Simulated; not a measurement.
# Na6O5Pb, a composed functional: a self-consistent calculation at fixed positions

Program: an electronic-structure code (development build), plane waves with its own PAW datasets. The cell matches entry 1528145 of the Crystallography Open Database, at 0.989 times its volume per atom.

## Input

Lengths are in Å, energies in eV and positions fractional. Keys for the starting density, mixing and convergence are left out.

```yaml
crystal:
  lattice:
    - [0.0, 0.0, 5.52408]
    - [3.838961, -3.838961, 2.76204]
    - [3.838961, 3.838961, -2.76204]
  atoms:
    - { symbol: Na, position: [0.283, 0.0, 0.586] }
    - { symbol: Na, position: [0.283, 0.414, 0.0] }
    - { symbol: Na, position: [0.697, 0.0, 0.414] }
    - { symbol: Na, position: [0.697, 0.586, 0.0] }
    - { symbol: O, position: [0.0, 0.272, 0.272] }
    - { symbol: O, position: [0.272, 0.728, 0.272] }
    - { symbol: O, position: [0.0, 0.728, 0.728] }
    - { symbol: O, position: [0.728, 0.272, 0.728] }
    - { symbol: O, position: [0.45, 0.0, 0.0] }
    - { symbol: Na, position: [0.75, 0.5, 0.5] }
    - { symbol: Na, position: [0.25, 0.5, 0.5] }
    - { symbol: Pb, position: [0.06, 0.0, 0.0] }
kpoints:
  mp_grid: { grid: [4, 4, 4], shift: [0.0, 0.0, 0.0] }
magnetization:
  spin_polarized: false
scf:
  occupations: { method: fermi_dirac }
  lower_state_search: "off"
hamiltonian:
  pseudopotentials: { kind: paw }
  xc:
    exchange: { pbe: { weight: 1.0, kappa: 0.514, mu: 0.2173 } }
    correlation: pbe
basis:
  ecutwfc: 420
```

## Result

- Free energy: -23619.2188 eV per cell, -1968.2682 eV per atom (its zero depends on the PAW datasets)
- Energy extrapolated to zero smearing: -23619.2187 eV per cell
- Valence electrons: 98
- k-points at the start of the run: 13
- Spin: not polarised

Electrons near each atom are the smooth valence density's integral over a sphere (radii in Å: Na 1.40, O 0.95, Pb 1.40). The spheres may overlap, only waves up to 11 Å⁻¹ are summed, and the values aren't ionic charges.

| Atom | Electrons |
|---|---|
| Na 1 | 8.51 |
| Na 2 | 8.51 |
| Na 3 | 8.51 |
| Na 4 | 8.51 |
| O 5 | 5.64 |
| O 6 | 5.64 |
| O 7 | 5.64 |
| O 8 | 5.64 |
| O 9 | 5.62 |
| Na 10 | 8.66 |
| Na 11 | 8.66 |
| Pb 12 | 12.32 |

Long-wave Fourier components of the smooth valence density, as the integral over the cell of the density times exp(-iG·r), in electrons:

| h k l | d, Å | Re | Im |
|---|---|---|---|
| 1 0 0 | 4.484 | 5.50 | -5.91 |
| 1 0 -1 | 4.484 | 5.50 | -5.91 |
| 1 1 0 | 4.484 | 5.50 | -5.91 |
| 1 1 -1 | 4.484 | 5.50 | -5.91 |
| 0 1 1 | 3.839 | 4.37 | 0.00 |
| 0 1 -1 | 3.839 | 4.37 | 0.00 |
| 1 0 1 | 2.916 | -1.52 | -3.67 |
| 1 0 -2 | 2.916 | -1.52 | -3.67 |
| 1 1 1 | 2.916 | -1.52 | -3.67 |
| 1 1 -2 | 2.916 | -1.52 | -3.67 |
| 1 2 0 | 2.916 | -1.52 | -3.67 |
| 1 2 -1 | 2.916 | -1.52 | -3.67 |
| 1 -1 0 | 2.916 | -1.52 | -3.67 |
| 1 -1 -1 | 2.916 | -1.52 | -3.67 |

This state isn't known to be the ground state.
